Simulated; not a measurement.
# TmF3Rb, r2SCAN +U with spin-orbit coupling: a self-consistent calculation at fixed positions

Program: an electronic-structure code (development build), plane waves with its own PAW datasets. The cell is a known structure type with other elements put in, at an estimated volume. It was generated, and needn't be a real material.

## Input

Lengths are in Å, energies in eV and positions fractional. Keys for the starting density, mixing and convergence are left out.

```yaml
crystal:
  lattice:
    - [4.7865203, 0.0, 0.0]
    - [0.0, 4.7865203, 0.0]
    - [0.0, 0.0, 4.7865203]
  atoms:
    - { symbol: Tm, position: [0.0, 0.0, 0.0] }
    - { symbol: F, position: [0.5, 0.0, 0.0] }
    - { symbol: F, position: [0.0, 0.5, 0.0] }
    - { symbol: F, position: [0.0, 0.0, 0.5] }
    - { symbol: Rb, position: [0.5, 0.5, 0.5] }
kpoints:
  mp_grid: { grid: [4, 4, 4], shift: [0.5, 0.5, 0.5] }
magnetization:
  noncollinear: true
  spin_orbit: true
scf:
  occupations: { method: fermi_dirac, width: 0.0778 }
hamiltonian:
  pseudopotentials: { kind: paw_fr }
  xc: r2scan
  hubbard:
    projectors: all-electron-ortho-atomic
    sites: [{ species: Tm, l: f, u_eff: 4.96 }]
    double_counting: amf
basis:
  ecutwfc: 500
```

## Result

- Free energy: -18612.8531 eV per cell, -3722.5706 eV per atom (its zero depends on the PAW datasets)
- Energy extrapolated to zero smearing: -18612.7912 eV per cell
- Valence electrons: 53
- k-points at the start of the run: 32 (the crystal's symmetry wasn't imposed)
- Spin: spinor wavefunctions, with every site's spin moment under 0.01 μB

Electrons near each atom are the smooth valence density's integral over a sphere (radii in Å: Tm 1.40, F 0.96, Rb 1.40). The spheres may overlap, only waves up to 11 Å⁻¹ are summed, and the values aren't ionic charges.

| Atom | Electrons |
|---|---|
| Tm 1 | 20.70 |
| F 2 | 6.70 |
| F 3 | 6.70 |
| F 4 | 6.70 |
| Rb 5 | 7.43 |

Eigenvalues of the Hubbard occupation matrices (spin and orbital together):

- Tm 1 4f: 0.28 0.28 1.00 1.00 1.00 1.00 1.00 1.00 1.00 1.00 1.00 1.00 1.00 1.00

Long-wave Fourier components of the smooth valence density, as its integral over the cell times exp(-iG·r), in electrons:

| h k l | d, Å | Re | Im |
|---|---|---|---|
| 0 0 1 | 4.787 | 19.3 | 0.00 |
| 0 1 0 | 4.787 | 19.3 | 0.00 |
| 1 0 0 | 4.787 | 19.3 | 0.00 |
| 0 1 1 | 3.385 | 15.6 | 0.00 |
| 0 1 -1 | 3.385 | 15.6 | 0.00 |
| 1 0 1 | 3.385 | 15.6 | 0.00 |
| 1 0 -1 | 3.385 | 15.6 | 0.00 |
| 1 1 0 | 3.385 | 15.6 | 0.00 |
| 1 -1 0 | 3.385 | 15.6 | 0.00 |
| 1 1 1 | 2.764 | -4.52 | 0.00 |
| 1 1 -1 | 2.764 | -4.52 | 0.00 |
| 1 -1 1 | 2.764 | -4.52 | 0.00 |
| 1 -1 -1 | 2.764 | -4.52 | 0.00 |
| 0 0 2 | 2.393 | 30.9 | 0.00 |

A later search on this cell and these settings reached a lower state, so the state above isn't the ground state. An open f shell has many self-consistent states, and a run often ends in a higher one.
